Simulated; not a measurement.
# Se8Nd4Cu4, PBE: a self-consistent calculation at fixed positions

Program: an electronic-structure code (development build), plane waves with its own PAW datasets. The cell is disordered. It was generated, and needn't be a real material.

## Input

Lengths are in Å, energies in eV and positions fractional. Keys for the starting density, mixing and convergence are left out.

```yaml
crystal:
  lattice:
    - [7.500919, 0.216994, 1.164114]
    - [1.096458, 7.728846, -0.642813]
    - [-0.943598, 0.091459, 5.989816]
  atoms:
    - { symbol: Se, position: [0.448787, 0.070304, 0.713016] }
    - { symbol: Se, position: [0.787864, 0.82353, 0.565553] }
    - { symbol: Se, position: [0.997745, 0.612488, 0.25425] }
    - { symbol: Se, position: [0.845083, 0.356682, 0.242862] }
    - { symbol: Se, position: [0.348953, 0.198274, 0.375712] }
    - { symbol: Se, position: [0.78405, 0.068564, 0.336491] }
    - { symbol: Se, position: [0.808093, 0.889158, 0.975075] }
    - { symbol: Se, position: [0.519453, 0.936948, 0.179746] }
    - { symbol: Nd, position: [0.495303, 0.696935, 0.775422] }
    - { symbol: Nd, position: [0.124416, 0.100458, 0.004831] }
    - { symbol: Nd, position: [0.397178, 0.537727, 0.251186] }
    - { symbol: Nd, position: [0.144833, 0.909158, 0.485363] }
    - { symbol: Cu, position: [0.624237, 0.326857, 0.583249] }
    - { symbol: Cu, position: [0.103074, 0.694424, 0.881135] }
    - { symbol: Cu, position: [0.180009, 0.375275, 0.702029] }
    - { symbol: Cu, position: [0.614895, 0.212744, 0.019353] }
kpoints:
  mp_grid: { grid: [3, 3, 3], shift: [0.0, 0.5, 0.0] }
magnetization:
  spin_polarized: false
scf:
  occupations: { method: fermi_dirac }
  lower_state_search: "off"
hamiltonian:
  pseudopotentials: { kind: paw }
  xc: pbe
basis:
  ecutwfc: 420
```

## Result

- Free energy: -99570.8256 eV per cell, -6223.1766 eV per atom (its zero depends on the PAW datasets)
- Energy extrapolated to zero smearing: -99569.6369 eV per cell
- Valence electrons: 260
- k-points at the start of the run: 14
- Spin: not polarised

Electrons near each atom are the smooth valence density's integral over a sphere (radii in Å: Se 1.40, Nd 1.40, Cu 1.40). The spheres may overlap, only waves up to 11 Å⁻¹ are summed, and the values aren't ionic charges.

| Atom | Electrons |
|---|---|
| Se 1 | 15.15 |
| Se 2 | 15.17 |
| Se 3 | 15.09 |
| Se 4 | 15.10 |
| Se 5 | 15.27 |
| Se 6 | 15.39 |
| Se 7 | 15.24 |
| Se 8 | 15.26 |
| Nd 9 | 11.61 |
| Nd 10 | 11.58 |
| Nd 11 | 11.56 |
| Nd 12 | 11.65 |
| Cu 13 | 18.35 |
| Cu 14 | 18.43 |
| Cu 15 | 18.22 |
| Cu 16 | 18.48 |

Long-wave Fourier components of the smooth valence density, as its integral over the cell times exp(-iG·r), in electrons:

| h k l | d, Å | Re | Im |
|---|---|---|---|
| 0 1 0 | 7.709 | 24.0 | -15.7 |
| 1 0 0 | 7.503 | -12.3 | 12.0 |
| 0 0 1 | 6.040 | -1.87 | -7.92 |
| 1 1 0 | 5.846 | -15.2 | 54.5 |
| 1 -1 0 | 5.005 | -22.5 | -14.3 |
| 0 1 -1 | 4.974 | 19.4 | 18.9 |
| 1 0 1 | 4.733 | 31.8 | -5.29 |
| 1 0 -1 | 4.678 | -15.4 | 9.51 |
| 0 1 1 | 4.562 | -4.75 | 9.67 |
| 1 1 -1 | 4.328 | 10.8 | 14.7 |
| 1 1 1 | 4.084 | -4.57 | -1.67 |
| 1 -1 1 | 3.984 | -17.7 | 29.7 |
| 0 2 0 | 3.854 | -20.0 | 6.69 |
| 2 0 0 | 3.751 | -0.84 | -20.2 |

This state isn't known to be the ground state.
